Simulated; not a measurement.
# Pd12Be4, a composed functional: a self-consistent calculation at fixed positions

Program: an electronic-structure code (development build), plane waves with its own PAW datasets. The cell is a slab in vacuum. It was generated, and needn't be a real material.

## Input

Lengths are in Å, energies in eV and positions fractional. Keys for the starting density, mixing and convergence are left out.

```yaml
crystal:
  lattice:
    - [3.640709, 0.0, 0.0]
    - [0.043528, -3.763214, 0.0]
    - [0.0, 0.0, 31.07798928]
  atoms:
    - { symbol: Pd, position: [0.541855, 0.992803, 0.27950919] }
    - { symbol: Pd, position: [0.46403, 0.026562, 0.40753515] }
    - { symbol: Pd, position: [0.406702, 0.012051, 0.53244404] }
    - { symbol: Pd, position: [0.393434, 0.024557, 0.65422839] }
    - { symbol: Pd, position: [0.015268, 0.450901, 0.27350547] }
    - { symbol: Pd, position: [0.938477, 0.543432, 0.41031069] }
    - { symbol: Pd, position: [0.943385, 0.450429, 0.52699512] }
    - { symbol: Pd, position: [0.94202, 0.476981, 0.66399423] }
    - { symbol: Pd, position: [0.481869, 0.546402, 0.34649495] }
    - { symbol: Pd, position: [0.411726, 0.510578, 0.47282367] }
    - { symbol: Pd, position: [0.364613, 0.560547, 0.59797193] }
    - { symbol: Pd, position: [0.320059, 0.502853, 0.72136851] }
    - { symbol: Be, position: [0.942059, 0.986308, 0.34903037] }
    - { symbol: Be, position: [0.933789, 0.038424, 0.46991912] }
    - { symbol: Be, position: [0.914996, 0.02079, 0.58777582] }
    - { symbol: Be, position: [0.858355, 0.948497, 0.72649453] }
kpoints:
  mp_grid: { grid: [5, 5, 1], shift: [0.5, 0.5, 0.0] }
magnetization:
  spin_polarized: false
scf:
  occupations: { method: methfessel_paxton, width: 0.0337 }
  lower_state_search: "off"
hamiltonian:
  pseudopotentials: { kind: paw }
  xc: { exchange: slater, correlation: pbe }
efield:
  axis: 3
  dipole_correction: true
basis:
  ecutwfc: 420
```

## Result

- Free energy: -81851.8207 eV per cell, -5115.7388 eV per atom (its zero depends on the PAW datasets)
- Energy extrapolated to zero smearing: -81851.8202 eV per cell
- Valence electrons: 224
- k-points at the start of the run: 13
- Spin: not polarised

Electrons near each atom are the smooth valence density's integral over a sphere (radii in Å: Pd 1.40, Be 1.31). The spheres may overlap, only waves up to 11 Å⁻¹ are summed, and the values aren't ionic charges.

| Atom | Electrons |
|---|---|
| Pd 1 | 17.25 |
| Pd 2 | 17.50 |
| Pd 3 | 17.60 |
| Pd 4 | 17.49 |
| Pd 5 | 17.19 |
| Pd 6 | 17.53 |
| Pd 7 | 17.70 |
| Pd 8 | 17.65 |
| Pd 9 | 17.34 |
| Pd 10 | 17.59 |
| Pd 11 | 17.43 |
| Pd 12 | 17.38 |
| Be 13 | 1.71 |
| Be 14 | 1.86 |
| Be 15 | 1.77 |
| Be 16 | 1.45 |

Long-wave Fourier components of the smooth valence density, as its integral over the cell times exp(-iG·r), in electrons:

| h k l | d, Å | Re | Im |
|---|---|---|---|
| 0 0 1 | 31.078 | -141 | -6.74 |
| 0 0 2 | 15.539 | -0.53 | -1.42 |
| 0 0 3 | 10.359 | 42.8 | 7.12 |
| 0 0 4 | 7.769 | 7.14 | 6.81 |
| 0 0 5 | 6.216 | -30.3 | -18.4 |
| 0 0 6 | 5.180 | -2.83 | -2.18 |
| 0 0 7 | 4.440 | 18.2 | 39.4 |
| 0 0 8 | 3.885 | 10.5 | -49.4 |
| 0 1 0 | 3.763 | -47.6 | -1.17 |
| 0 1 1 | 3.736 | 30.6 | -8.51 |
| 0 1 -1 | 3.736 | 27.5 | 7.54 |
| 0 1 2 | 3.658 | -3.08 | 1.15 |
| 0 1 -2 | 3.658 | 6.38 | 1.24 |
| 1 0 0 | 3.640 | -32.9 | -30.8 |

This state isn't known to be the ground state.
